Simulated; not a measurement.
# W2Te4, r2SCAN: a self-consistent calculation at fixed positions

Program: an electronic-structure code (development build), plane waves with its own PAW datasets. The cell is a known structure type with other elements put in, at an estimated volume. It was generated, and needn't be a real material.

## Input

Lengths are in Å, energies in eV and positions fractional. Keys for the starting density, mixing and convergence are left out.

```yaml
crystal:
  lattice:
    - [5.28720605, 0.0, 0.0]
    - [0.0, 6.39910366, 0.0]
    - [0.0, 0.0, 4.00854452]
  atoms:
    - { symbol: W, position: [0.0, 0.0, 0.0] }
    - { symbol: W, position: [0.5, 0.5, 0.5] }
    - { symbol: Te, position: [0.2181, 0.3676, 0.0] }
    - { symbol: Te, position: [0.7819, 0.6324, 0.0] }
    - { symbol: Te, position: [0.7181, 0.1324, 0.5] }
    - { symbol: Te, position: [0.2819, 0.8676, 0.5] }
kpoints:
  mp_grid: { grid: [4, 3, 5], shift: [0.0, 0.5, 0.0] }
magnetization:
  spin_polarized: false
scf:
  occupations: { method: fermi_dirac }
  lower_state_search: "off"
hamiltonian:
  pseudopotentials: { kind: paw }
  xc: r2scan
basis:
  ecutwfc: 500
```

## Result

- Free energy: -48771.0884 eV per cell, -8128.5147 eV per atom (its zero depends on the PAW datasets)
- Energy extrapolated to zero smearing: -48770.9866 eV per cell
- Valence electrons: 92
- k-points at the start of the run: 18
- Spin: not polarised

Electrons near each atom are the smooth valence density's integral over a sphere (radii in Å: W 1.40, Te 1.40). The spheres may overlap, only waves up to 11 Å⁻¹ are summed, and the values aren't ionic charges.

| Atom | Electrons |
|---|---|
| W 1 | 12.72 |
| W 2 | 12.72 |
| Te 3 | 14.38 |
| Te 4 | 14.38 |
| Te 5 | 14.38 |
| Te 6 | 14.38 |

Long-wave Fourier components of the smooth valence density, as the integral over the cell of the density times exp(-iG·r), in electrons:

| h k l | d, Å | Re | Im |
|---|---|---|---|
| 1 1 0 | 4.076 | 13.2 | 0.00 |
| 1 -1 0 | 4.076 | 13.2 | 0.00 |
| 0 1 1 | 3.397 | -11.0 | 0.00 |
| 0 1 -1 | 3.397 | -11.0 | 0.00 |
| 0 2 0 | 3.200 | 12.0 | 0.00 |
| 1 0 1 | 3.194 | 23.8 | 0.00 |
| 1 0 -1 | 3.194 | 23.8 | 0.00 |
| 1 1 1 | 2.858 | -26.0 | 0.00 |
| 1 1 -1 | 2.858 | -26.0 | 0.00 |
| 1 -1 1 | 2.858 | 26.0 | 0.00 |
| 1 -1 -1 | 2.858 | 26.0 | 0.00 |
| 1 2 0 | 2.737 | 33.5 | 0.00 |
| 1 -2 0 | 2.737 | -33.5 | 0.00 |
| 2 0 0 | 2.644 | -18.3 | 0.00 |

This state isn't known to be the ground state.
